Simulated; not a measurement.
# Li3In2, PBE: a self-consistent calculation at fixed positions

Program: an electronic-structure code (development build), plane waves with its own PAW datasets. The cell matches entry 7221246 of the Crystallography Open Database, at 1.034 times its volume per atom.

## Input

Lengths are in Å, energies in eV and positions fractional. Keys for the starting density, mixing and convergence are left out.

```yaml
crystal:
  lattice:
    - [4.801615, 0.0, 0.0]
    - [-2.400808, 4.158322, 0.0]
    - [-2.400808, 1.386107, 4.968812]
  atoms:
    - { symbol: Li, position: [0.0, 0.0, 0.0] }
    - { symbol: Li, position: [0.399, 0.601, 0.197] }
    - { symbol: Li, position: [0.601, 0.399, 0.803] }
    - { symbol: In, position: [0.7946, 0.2054, 0.3838] }
    - { symbol: In, position: [0.2054, 0.7946, 0.6162] }
kpoints:
  mp_grid: { grid: [5, 5, 4], shift: [0.0, 0.0, 0.5] }
magnetization:
  spin_polarized: false
scf:
  occupations: { method: gaussian, width: 0.0909 }
  lower_state_search: "off"
hamiltonian:
  pseudopotentials: { kind: paw }
  xc: pbe
basis:
  ecutwfc: 420
```

## Result

- Free energy: -11811.2705 eV per cell, -2362.2541 eV per atom (its zero depends on the PAW datasets)
- Energy extrapolated to zero smearing: -11811.2680 eV per cell
- Valence electrons: 35
- k-points at the start of the run: 30
- Spin: not polarised

Electrons near each atom are the smooth valence density's integral over a sphere (radii in Å: Li 1.40, In 1.40). The spheres may overlap, only waves up to 11 Å⁻¹ are summed, and the values aren't ionic charges.

| Atom | Electrons |
|---|---|
| Li 1 | 2.53 |
| Li 2 | 2.62 |
| Li 3 | 2.62 |
| In 4 | 11.47 |
| In 5 | 11.47 |

Long-wave Fourier components of the smooth valence density, as its integral over the cell times exp(-iG·r), in electrons:

| h k l | d, Å | Re | Im |
|---|---|---|---|
| 0 0 1 | 4.969 | -11.5 | 0.00 |
| 1 0 0 | 4.005 | 3.84 | 0.00 |
| 1 -1 -1 | 4.005 | 3.84 | 0.00 |
| 0 1 0 | 4.005 | 3.84 | 0.00 |
| 1 0 -1 | 3.631 | -11.7 | 0.00 |
| 1 -1 0 | 3.631 | -11.7 | 0.00 |
| 0 1 1 | 3.631 | -11.7 | 0.00 |
| 0 1 -1 | 2.775 | 4.95 | 0.00 |
| 1 0 1 | 2.775 | 4.95 | 0.00 |
| 1 -1 -2 | 2.775 | 4.95 | 0.00 |
| 0 0 2 | 2.484 | 0.38 | 0.00 |
| 1 -1 1 | 2.423 | 16.7 | 0.00 |
| 0 1 2 | 2.423 | 16.7 | 0.00 |
| 1 0 -2 | 2.423 | 16.7 | 0.00 |

This state isn't known to be the ground state.
